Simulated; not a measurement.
# Ge4Se2, r2SCAN: a self-consistent calculation at fixed positions

Program: an electronic-structure code (development build), plane waves with its own PAW datasets. The cell is a known structure type with other elements put in, then strained and with its atoms displaced. It was generated, and needn't be a real material.

## Input

Lengths are in Å, energies in eV and positions fractional. Keys for the starting density, mixing and convergence are left out.

```yaml
crystal:
  lattice:
    - [4.008485, -0.002689, 0.004917]
    - [2.009556, -7.92101, -0.008629]
    - [-0.004879, -0.005569, -3.97519]
  atoms:
    - { symbol: Ge, position: [0.795504, 0.501498, 0.783481] }
    - { symbol: Ge, position: [0.248134, 0.530161, 0.292183] }
    - { symbol: Se, position: [0.116334, 0.781935, 0.788219] }
    - { symbol: Se, position: [0.870069, 0.236184, 0.225415] }
    - { symbol: Ge, position: [0.459162, 0.118832, 0.787291] }
    - { symbol: Ge, position: [0.579306, 0.883588, 0.225364] }
kpoints:
  mp_grid: { grid: [5, 3, 5], shift: [0.5, 0.0, 0.5] }
magnetization:
  spin_polarized: false
scf:
  occupations: { method: fermi_dirac, width: 0.0148 }
  lower_state_search: "off"
hamiltonian:
  pseudopotentials: { kind: paw }
  xc: r2scan
basis:
  ecutwfc: 500
```

## Result

- Free energy: -28165.3305 eV per cell, -4694.2218 eV per atom (its zero depends on the PAW datasets)
- Energy extrapolated to zero smearing: -28165.3298 eV per cell
- Valence electrons: 88
- k-points at the start of the run: 38
- Spin: not polarised

Electrons near each atom are the smooth valence density's integral over a sphere (radii in Å: Ge 1.40, Se 1.40). The spheres may overlap, only waves up to 11 Å⁻¹ are summed, and the values aren't ionic charges.

| Atom | Electrons |
|---|---|
| Ge 1 | 12.66 |
| Ge 2 | 12.66 |
| Se 3 | 14.94 |
| Se 4 | 14.93 |
| Ge 5 | 12.64 |
| Ge 6 | 12.64 |

Long-wave Fourier components of the smooth valence density, as its integral over the cell times exp(-iG·r), in electrons:

| h k l | d, Å | Re | Im |
|---|---|---|---|
| 0 1 0 | 7.920 | -2.30 | 2.18 |
| 0 0 1 | 3.975 | 8.59 | -0.26 |
| 0 2 0 | 3.960 | -0.71 | -1.57 |
| 1 1 0 | 3.887 | -1.65 | 2.60 |
| 1 0 0 | 3.885 | 0.92 | 2.78 |
| 0 1 1 | 3.557 | -3.34 | 0.64 |
| 0 1 -1 | 3.549 | 11.8 | -0.87 |
| 1 2 0 | 3.195 | -20.5 | 2.20 |
| 1 -1 0 | 3.191 | -26.6 | -0.16 |
| 0 2 1 | 2.809 | 5.30 | 2.10 |
| 0 2 -1 | 2.801 | -12.9 | -0.47 |
| 1 0 -1 | 2.783 | -3.21 | 1.64 |
| 1 1 -1 | 2.782 | 0.37 | 0.14 |
| 1 1 1 | 2.777 | -2.38 | -6.22 |

This state isn't known to be the ground state.
